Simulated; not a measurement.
# Sr2MoMgO6, r2SCAN: a self-consistent calculation at fixed positions

Program: an electronic-structure code (development build), plane waves with its own PAW datasets. The cell is a slab in vacuum. It was generated, and needn't be a real material.

## Input

Lengths are in Å, energies in eV and positions fractional. Keys for the starting density, mixing and convergence are left out.

```yaml
crystal:
  lattice:
    - [5.681772, 0.0, 0.0]
    - [2.690391, -4.854478, 0.0]
    - [0.0, 0.0, 20.71003435]
  atoms:
    - { symbol: Sr, position: [0.957523, 0.930341, 0.58081252] }
    - { symbol: Sr, position: [0.63957, 0.629261, 0.46385689] }
    - { symbol: Mo, position: [0.948473, 0.964262, 0.41042906] }
    - { symbol: Mg, position: [0.272602, 0.305448, 0.52744322] }
    - { symbol: O, position: [0.115095, 0.633094, 0.4661935] }
    - { symbol: O, position: [0.471791, 0.936817, 0.58027159] }
    - { symbol: O, position: [0.094459, 0.142942, 0.47177499] }
    - { symbol: O, position: [0.489194, 0.433524, 0.57839316] }
    - { symbol: O, position: [0.950158, 0.495296, 0.58957094] }
    - { symbol: O, position: [0.614174, 0.085037, 0.46010809] }
kpoints:
  mp_grid: { grid: [4, 4, 1], shift: [0.5, 0.5, 0.0] }
magnetization:
  spin_polarized: false
scf:
  occupations: { method: fermi_dirac }
  lower_state_search: "off"
hamiltonian:
  pseudopotentials: { kind: paw }
  xc: r2scan
efield:
  axis: 3
  dipole_correction: true
basis:
  ecutwfc: 500
```

## Result

- Free energy: -17412.5176 eV per cell, -1741.2518 eV per atom (its zero depends on the PAW datasets)
- Energy extrapolated to zero smearing: -17412.3265 eV per cell
- Valence electrons: 80
- k-points at the start of the run: 8
- Spin: not polarised

Electrons near each atom are the smooth valence density's integral over a sphere (radii in Å: Sr 1.40, Mo 1.40, Mg 1.40, O 0.95). The spheres may overlap, only waves up to 11 Å⁻¹ are summed, and the values aren't ionic charges.

| Atom | Electrons |
|---|---|
| Sr 1 | 7.96 |
| Sr 2 | 7.99 |
| Mo 3 | 12.68 |
| Mg 4 | 9.75 |
| O 5 | 5.64 |
| O 6 | 5.39 |
| O 7 | 5.62 |
| O 8 | 5.41 |
| O 9 | 5.43 |
| O 10 | 5.61 |

Long-wave Fourier components of the smooth valence density, as the integral over the cell of the density times exp(-iG·r), in electrons:

| h k l | d, Å | Re | Im |
|---|---|---|---|
| 0 0 1 | 20.710 | -72.5 | 2.14 |
| 0 0 2 | 10.355 | 52.7 | -3.36 |
| 0 0 3 | 6.903 | -27.4 | 2.73 |
| 0 0 4 | 5.178 | 3.90 | 0.24 |
| 1 0 0 | 4.970 | 10.1 | -0.48 |
| 0 1 0 | 4.854 | 7.98 | -0.91 |
| 1 1 0 | 4.837 | -0.26 | 10.1 |
| 1 0 1 | 4.832 | -5.44 | -3.20 |
| 1 0 -1 | 4.832 | -11.0 | 5.97 |
| 0 1 1 | 4.726 | -4.58 | -4.33 |
| 0 1 -1 | 4.726 | -8.16 | 7.54 |
| 1 1 1 | 4.710 | 2.82 | -14.6 |
| 1 1 -1 | 4.710 | -0.07 | -3.16 |
| 1 0 2 | 4.480 | -1.70 | 3.97 |

This state isn't known to be the ground state.
